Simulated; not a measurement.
# Mo2FCl5, r2SCAN: a self-consistent calculation at fixed positions

Program: an electronic-structure code (development build), plane waves with its own PAW datasets. The system is an isolated atom, molecule or cluster in a periodic box.

## Input

Lengths are in Å, energies in eV and positions fractional. Keys for the starting density, mixing and convergence are left out.

```yaml
crystal:
  lattice:
    - [14.720642, 0.0, 0.0]
    - [0.0, 14.720642, 0.0]
    - [0.0, 0.0, 14.720642]
  atoms:
    - { symbol: Mo, position: [0.5, 0.5, 0.5] }
    - { symbol: F, position: [0.54157039, 0.393643173, 0.469207425] }
    - { symbol: Cl, position: [0.371488973, 0.461168177, 0.566494112] }
    - { symbol: Cl, position: [0.620640417, 0.585115673, 0.447786503] }
    - { symbol: Cl, position: [0.563433195, 0.520975404, 0.645930031] }
    - { symbol: Cl, position: [0.421978829, 0.534851323, 0.365672968] }
    - { symbol: Cl, position: [0.43527374, 0.677244964, 0.54507319] }
    - { symbol: Mo, position: [0.498706935, 0.698220368, 0.691003221] }
kpoints:
  mp_grid: { grid: [1, 1, 1], shift: [0.0, 0.0, 0.0] }
magnetization:
  spin_polarized: false
scf:
  occupations: { method: fermi_dirac }
  lower_state_search: "off"
hamiltonian:
  pseudopotentials: { kind: paw }
  xc: r2scan
basis:
  ecutwfc: 500
```

## Result

- Free energy: -16161.1183 eV per cell, -2020.1398 eV per atom (its zero depends on the PAW datasets)
- Energy extrapolated to zero smearing: -16160.9090 eV per cell
- Valence electrons: 70
- k-points at the start of the run: 1
- Spin: not polarised

Electrons near each atom are the smooth valence density's integral over a sphere (radii in Å: Mo 1.40, F 0.96, Cl 1.28). The spheres may overlap, only waves up to 11 Å⁻¹ are summed, and the values aren't ionic charges.

| Atom | Electrons |
|---|---|
| Mo 1 | 13.20 |
| F 2 | 6.79 |
| Cl 3 | 6.30 |
| Cl 4 | 6.24 |
| Cl 5 | 6.23 |
| Cl 6 | 6.21 |
| Cl 7 | 6.22 |
| Mo 8 | 12.21 |

Long-wave Fourier components of the smooth valence density, as its integral over the cell times exp(-iG·r), in electrons:

| h k l | d, Å | Re | Im |
|---|---|---|---|
| 0 0 1 | 14.721 | -53.3 | 13.7 |
| 0 1 0 | 14.721 | -52.4 | 18.7 |
| 1 0 0 | 14.721 | -61.8 | -1.86 |
| 0 1 1 | 10.409 | 30.7 | -14.2 |
| 0 1 -1 | 10.409 | 54.0 | -4.58 |
| 1 0 1 | 10.409 | 46.8 | -11.8 |
| 1 0 -1 | 10.409 | 46.4 | 14.5 |
| 1 1 0 | 10.409 | 46.0 | -16.0 |
| 1 -1 0 | 10.409 | 45.2 | 18.1 |
| 1 1 1 | 8.499 | -24.8 | 12.0 |
| 1 1 -1 | 8.499 | -49.3 | 2.86 |
| 1 -1 1 | 8.499 | -47.7 | -4.44 |
| 1 -1 -1 | 8.499 | -25.2 | -13.3 |
| 0 0 2 | 7.360 | 21.6 | -9.84 |

This state isn't known to be the ground state.
